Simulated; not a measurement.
# Nb4B8Co4, a composed functional: a self-consistent calculation at fixed positions

Program: an electronic-structure code (development build), plane waves with its own PAW datasets. The cell is strained, with displaced atoms. It was generated, and needn't be a real material.

## Input

Lengths are in Å, energies in eV and positions fractional. Keys for the starting density, mixing and convergence are left out.

```yaml
crystal:
  lattice:
    - [6.04487, -0.047915, 0.031791]
    - [-0.024737, 3.083648, 0.005161]
    - [0.043118, 0.013557, 8.410223]
  atoms:
    - { symbol: Nb, position: [0.13546, 0.258555, 0.12908] }
    - { symbol: Nb, position: [0.366359, 0.736947, 0.628983] }
    - { symbol: Nb, position: [0.634981, 0.248284, 0.36894] }
    - { symbol: Nb, position: [0.86394, 0.755328, 0.870553] }
    - { symbol: B, position: [0.172402, 0.247156, 0.806542] }
    - { symbol: B, position: [0.335543, 0.737805, 0.310008] }
    - { symbol: B, position: [0.671356, 0.266305, 0.689333] }
    - { symbol: B, position: [0.823366, 0.743695, 0.191495] }
    - { symbol: B, position: [0.239953, 0.256017, 0.404841] }
    - { symbol: B, position: [0.255576, 0.749971, 0.903694] }
    - { symbol: B, position: [0.734463, 0.249028, 0.097913] }
    - { symbol: B, position: [0.755785, 0.740934, 0.593012] }
    - { symbol: Co, position: [0.001458, 0.250334, 0.616493] }
    - { symbol: Co, position: [0.504576, 0.747953, 0.11926] }
    - { symbol: Co, position: [0.49358, 0.244955, 0.879931] }
    - { symbol: Co, position: [0.002756, 0.752785, 0.378085] }
kpoints:
  mp_grid: { grid: [3, 6, 2], shift: [0.5, 0.5, 0.0] }
magnetization:
  spin_polarized: false
scf:
  occupations: { method: fermi_dirac }
  lower_state_search: "off"
hamiltonian:
  pseudopotentials: { kind: paw }
  xc:
    exchange: { pbe: { weight: 1.0, kappa: 0.549, mu: 0.265 } }
    correlation: lda
basis:
  ecutwfc: 420
```

## Result

- Free energy: -40427.5405 eV per cell, -2526.7213 eV per atom (its zero depends on the PAW datasets)
- Energy extrapolated to zero smearing: -40427.3727 eV per cell
- Valence electrons: 144
- k-points at the start of the run: 18
- Spin: not polarised

Electrons near each atom are the smooth valence density's integral over a sphere (radii in Å: Nb 1.40, B 1.15, Co 1.39). The spheres may overlap, only waves up to 11 Å⁻¹ are summed, and the values aren't ionic charges.

| Atom | Electrons |
|---|---|
| Nb 1 | 11.51 |
| Nb 2 | 11.57 |
| Nb 3 | 11.59 |
| Nb 4 | 11.51 |
| B 5 | 3.42 |
| B 6 | 3.42 |
| B 7 | 3.41 |
| B 8 | 3.44 |
| B 9 | 3.23 |
| B 10 | 3.24 |
| B 11 | 3.26 |
| B 12 | 3.23 |
| Co 13 | 17.55 |
| Co 14 | 17.66 |
| Co 15 | 17.58 |
| Co 16 | 17.57 |

Long-wave Fourier components of the smooth valence density, as its integral over the cell times exp(-iG·r), in electrons:

| h k l | d, Å | Re | Im |
|---|---|---|---|
| 0 0 1 | 8.410 | -0.13 | -0.48 |
| 1 0 0 | 6.044 | -0.40 | -0.43 |
| 1 0 1 | 4.932 | -24.1 | -0.07 |
| 1 0 -1 | 4.884 | -25.6 | 0.41 |
| 0 0 2 | 4.205 | -1.31 | 0.02 |
| 1 0 2 | 3.469 | -11.7 | 0.00 |
| 1 0 -2 | 3.435 | 12.2 | -0.43 |
| 0 1 0 | 3.083 | -0.68 | -0.01 |
| 2 0 0 | 3.022 | 38.5 | -0.63 |
| 0 1 1 | 2.898 | 17.5 | 0.52 |
| 0 1 -1 | 2.892 | -16.6 | 0.10 |
| 2 0 1 | 2.853 | -16.2 | 0.25 |
| 2 0 -1 | 2.835 | 15.6 | 0.76 |
| 0 0 3 | 2.803 | -0.14 | 0.83 |

This state isn't known to be the ground state.
